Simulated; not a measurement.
# Al2H8Na2F, PBE: a self-consistent calculation at fixed positions

Program: an electronic-structure code (development build), plane waves with its own PAW datasets. The cell is a crystal's, with a point defect. It was generated, and needn't be a real material.

## Input

Lengths are in Å, energies in eV and positions fractional. Keys for the starting density, mixing and convergence are left out.

```yaml
crystal:
  lattice:
    - [0.012948, 5.293947, -0.018665]
    - [5.184003, 0.012948, -0.080277]
    - [2.689177, 2.674537, -5.926189]
  atoms:
    - { symbol: Al, position: [0.484184, 0.522389, 0.010667] }
    - { symbol: Al, position: [0.212832, 0.756279, 0.506734] }
    - { symbol: H, position: [0.316295, 0.884132, 0.646419] }
    - { symbol: H, position: [0.65039, 0.270176, 0.156102] }
    - { symbol: H, position: [0.010801, 0.420797, 0.658715] }
    - { symbol: H, position: [0.158877, 0.580645, 0.130155] }
    - { symbol: H, position: [0.4295, 0.382624, 0.849773] }
    - { symbol: H, position: [0.093788, 0.965818, 0.353245] }
    - { symbol: H, position: [0.692173, 0.800926, 0.854896] }
    - { symbol: H, position: [0.590814, 0.677438, 0.339378] }
    - { symbol: Na, position: [0.996518, 0.997495, 0.001266] }
    - { symbol: Na, position: [0.769674, 0.242101, 0.506682] }
    - { symbol: F, position: [0.132989, 0.568882, 0.901427] }
kpoints:
  mp_grid: { grid: [4, 4, 3], shift: [0.5, 0.5, 0.0] }
magnetization:
  spin_polarized: false
scf:
  occupations: { method: fermi_dirac }
  lower_state_search: "off"
hamiltonian:
  pseudopotentials: { kind: paw }
  xc: pbe
basis:
  ecutwfc: 420
```

## Result

- Free energy: -4980.6759 eV per cell, -383.1289 eV per atom (its zero depends on the PAW datasets)
- Energy extrapolated to zero smearing: -4980.5919 eV per cell
- Valence electrons: 39
- k-points at the start of the run: 24
- Spin: not polarised

Electrons near each atom are the smooth valence density's integral over a sphere (radii in Å: Al 1.40, H 0.66, Na 1.40, F 0.96). The spheres may overlap, only waves up to 11 Å⁻¹ are summed, and the values aren't ionic charges.

| Atom | Electrons |
|---|---|
| Al 1 | 2.40 |
| Al 2 | 2.28 |
| H 3 | 0.66 |
| H 4 | 0.63 |
| H 5 | 0.66 |
| H 6 | 0.65 |
| H 7 | 0.65 |
| H 8 | 0.72 |
| H 9 | 0.73 |
| H 10 | 0.59 |
| Na 11 | 8.17 |
| Na 12 | 8.17 |
| F 13 | 6.64 |

Long-wave Fourier components of the smooth valence density, as its integral over the cell times exp(-iG·r), in electrons:

| h k l | d, Å | Re | Im |
|---|---|---|---|
| 0 0 1 | 5.875 | 5.51 | 4.06 |
| 1 0 1 | 4.839 | 10.3 | -6.87 |
| 1 0 0 | 4.814 | 11.0 | 1.05 |
| 0 1 1 | 4.796 | -1.24 | 4.47 |
| 0 1 0 | 4.688 | -0.12 | -2.25 |
| 1 1 1 | 3.712 | -4.42 | 4.95 |
| 1 -1 0 | 3.694 | -5.44 | 3.56 |
| 1 1 2 | 3.177 | 9.26 | -0.54 |
| 0 1 2 | 3.172 | 1.28 | -9.22 |
| 1 0 2 | 3.159 | 11.9 | 6.89 |
| 1 -1 -1 | 3.152 | 12.3 | 4.57 |
| 1 0 -1 | 3.138 | 5.04 | -10.6 |
| 1 -1 1 | 3.103 | 8.43 | -2.28 |
| 1 1 0 | 3.100 | 13.0 | 4.78 |

This state isn't known to be the ground state.
